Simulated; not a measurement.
# Te4Sb2Ag2, a composed functional: a self-consistent calculation at fixed positions

Program: an electronic-structure code (development build), plane waves with its own PAW datasets. The cell is strained, with displaced atoms. It was generated, and needn't be a real material.

## Input

Lengths are in Å, energies in eV and positions fractional. Keys for the starting density, mixing and convergence are left out.

```yaml
crystal:
  lattice:
    - [4.365457, -0.044044, -6.070413]
    - [0.001012, 4.357093, 0.031859]
    - [4.397903, 0.046068, 6.093356]
  atoms:
    - { symbol: Te, position: [0.001412, 0.996377, 0.007396] }
    - { symbol: Te, position: [0.503202, 0.996588, 0.498767] }
    - { symbol: Te, position: [0.998262, 0.504144, 0.496102] }
    - { symbol: Te, position: [0.49845, 0.502308, 0.002717] }
    - { symbol: Sb, position: [0.245756, 0.008641, 0.751024] }
    - { symbol: Sb, position: [0.754881, 0.991109, 0.255856] }
    - { symbol: Ag, position: [0.247023, 0.500065, 0.251027] }
    - { symbol: Ag, position: [0.753657, 0.490453, 0.754478] }
kpoints:
  mp_grid: { grid: [2, 3, 2], shift: [0, 0, 0] }
magnetization:
  spin_polarized: false
scf:
  occupations: { method: fermi_dirac }
hamiltonian:
  pseudopotentials: { kind: paw }
  xc: { preset: r2scan0, exx: 0.141 }
basis:
  ecutwfc: 500
```

## Result

The hybrid ran on the mesh above. Its free energy and density were then corrected to a 3×4×3 mesh, by adding the change that an r2SCAN run showed between the two meshes.

- Free energy: -56184.7530 eV per cell, -7023.0941 eV per atom (its zero depends on the PAW datasets)
- Valence electrons: 132
- k-points at the start of the run: 8
- Spin: not polarised

Electrons near each atom are the smooth valence density's integral over a sphere (radii in Å: Te 1.40, Sb 1.40, Ag 1.40). The spheres may overlap, only waves up to 11 Å⁻¹ are summed, and the values aren't ionic charges.

| Atom | Electrons |
|---|---|
| Te 1 | 14.06 |
| Te 2 | 14.05 |
| Te 3 | 14.05 |
| Te 4 | 14.03 |
| Sb 5 | 12.88 |
| Sb 6 | 12.91 |
| Ag 7 | 17.90 |
| Ag 8 | 17.88 |

Long-wave Fourier components of the smooth valence density, as the integral over the cell of the density times exp(-iG·r), in electrons:

| h k l | d, Å | Re | Im |
|---|---|---|---|
| 0 0 1 | 7.128 | -0.03 | -1.37 |
| 1 0 0 | 7.092 | 1.47 | 0.17 |
| 1 0 -1 | 6.081 | 8.69 | -0.03 |
| 1 0 1 | 4.382 | -8.45 | -1.09 |
| 0 1 0 | 4.357 | -8.40 | 0.12 |
| 0 1 1 | 3.732 | 1.38 | -0.27 |
| 1 -1 0 | 3.726 | 0.24 | 0.02 |
| 0 1 -1 | 3.703 | -2.64 | -0.06 |
| 1 1 0 | 3.699 | -0.27 | 0.26 |
| 1 0 -2 | 3.687 | 0.03 | 0.42 |
| 2 0 -1 | 3.672 | 0.03 | 1.26 |
| 1 -1 -1 | 3.567 | -5.19 | 0.24 |
| 0 0 2 | 3.564 | -5.27 | 1.17 |
| 2 0 0 | 3.546 | -5.22 | 0.01 |

This state isn't known to be the ground state.
